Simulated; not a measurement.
# Nd2B8, PBE: a self-consistent calculation at fixed positions

Program: an electronic-structure code (development build), plane waves with its own PAW datasets. The cell is a known structure type with other elements put in, at an estimated volume. It was generated, and needn't be a real material.

## Input

Lengths are in Å, energies in eV and positions fractional. Keys for the starting density, mixing and convergence are left out.

```yaml
crystal:
  lattice:
    - [0.0, 0.0, 3.3011594]
    - [5.46461183, -6.30916556, 3.3011594]
    - [2.73230591, 3.15458278, -1.6505797]
  atoms:
    - { symbol: Nd, position: [0.0, 0.0, 0.0], spin: 3.0 }
    - { symbol: Nd, position: [0.0, 0.5, 0.0], spin: -3.0 }
    - { symbol: B, position: [0.3455, 0.4148, 0.5206] }
    - { symbol: B, position: [0.3455, 0.9148, 0.5206] }
    - { symbol: B, position: [0.6545, 0.0852, 0.4794] }
    - { symbol: B, position: [0.6545, 0.5852, 0.4794] }
    - { symbol: B, position: [0.6545, 0.2603, 0.8296] }
    - { symbol: B, position: [0.6545, 0.7603, 0.8296] }
    - { symbol: B, position: [0.3455, 0.2397, 0.1704] }
    - { symbol: B, position: [0.3455, 0.7397, 0.1704] }
kpoints:
  mp_grid: { grid: [6, 2, 4], shift: [0.0, 0.0, 0.5] }
magnetization:
  spin_polarized: true
scf:
  occupations: { method: fermi_dirac, width: 0.0238 }
hamiltonian:
  pseudopotentials: { kind: paw }
  xc: pbe
basis:
  ecutwfc: 420
```

## Result

- Free energy: -15903.4845 eV per cell, -1590.3484 eV per atom (its zero depends on the PAW datasets)
- Energy extrapolated to zero smearing: -15903.4782 eV per cell
- Valence electrons: 52
- k-points at the start of the run: 24
- Spin: collinear
- Total spin moment of the cell: about 0.0 μB

Electrons near each atom are the smooth valence density's integral over a sphere (radii in Å: Nd 1.40, B 1.15). The spheres may overlap, only waves up to 11 Å⁻¹ are summed, and the values aren't ionic charges. The spin moments are the program's own, from other spheres that don't overlap.

| Atom | Electrons | Spin moment, μB |
|---|---|---|
| Nd 1 | 12.07 | 2.53 |
| Nd 2 | 12.07 | -2.53 |
| B 3 | 2.81 | 0.03 |
| B 4 | 2.81 | -0.03 |
| B 5 | 2.81 | -0.03 |
| B 6 | 2.81 | 0.03 |
| B 7 | 2.81 | -0.01 |
| B 8 | 2.81 | 0.01 |
| B 9 | 2.81 | 0.01 |
| B 10 | 2.81 | -0.01 |

Long-wave Fourier components of the smooth valence density, as its integral over the cell times exp(-iG·r), in electrons:

| h k l | d, Å | Re | Im |
|---|---|---|---|
| 0 2 0 | 4.131 | 14.2 | 0.00 |
| 0 0 1 | 4.131 | 14.1 | 0.00 |
| 0 2 -1 | 3.155 | 9.32 | 0.00 |
| 1 0 0 | 2.925 | 6.78 | 0.00 |
| 1 2 -1 | 2.925 | 6.78 | 0.00 |
| 1 0 -1 | 2.826 | 16.7 | 0.00 |
| 1 2 0 | 2.826 | 16.7 | 0.00 |
| 0 2 1 | 2.732 | 6.11 | 0.00 |
| 1 4 -1 | 2.105 | 6.09 | 0.00 |
| 1 -2 0 | 2.105 | 6.09 | 0.00 |
| 1 0 1 | 2.105 | 6.09 | 0.00 |
| 1 2 -2 | 2.105 | 6.09 | 0.00 |
| 0 4 0 | 2.065 | 7.27 | 0.00 |
| 0 0 2 | 2.065 | 7.27 | 0.00 |

This state isn't known to be the ground state. An open f shell has many self-consistent states, and a run often ends in a higher one.
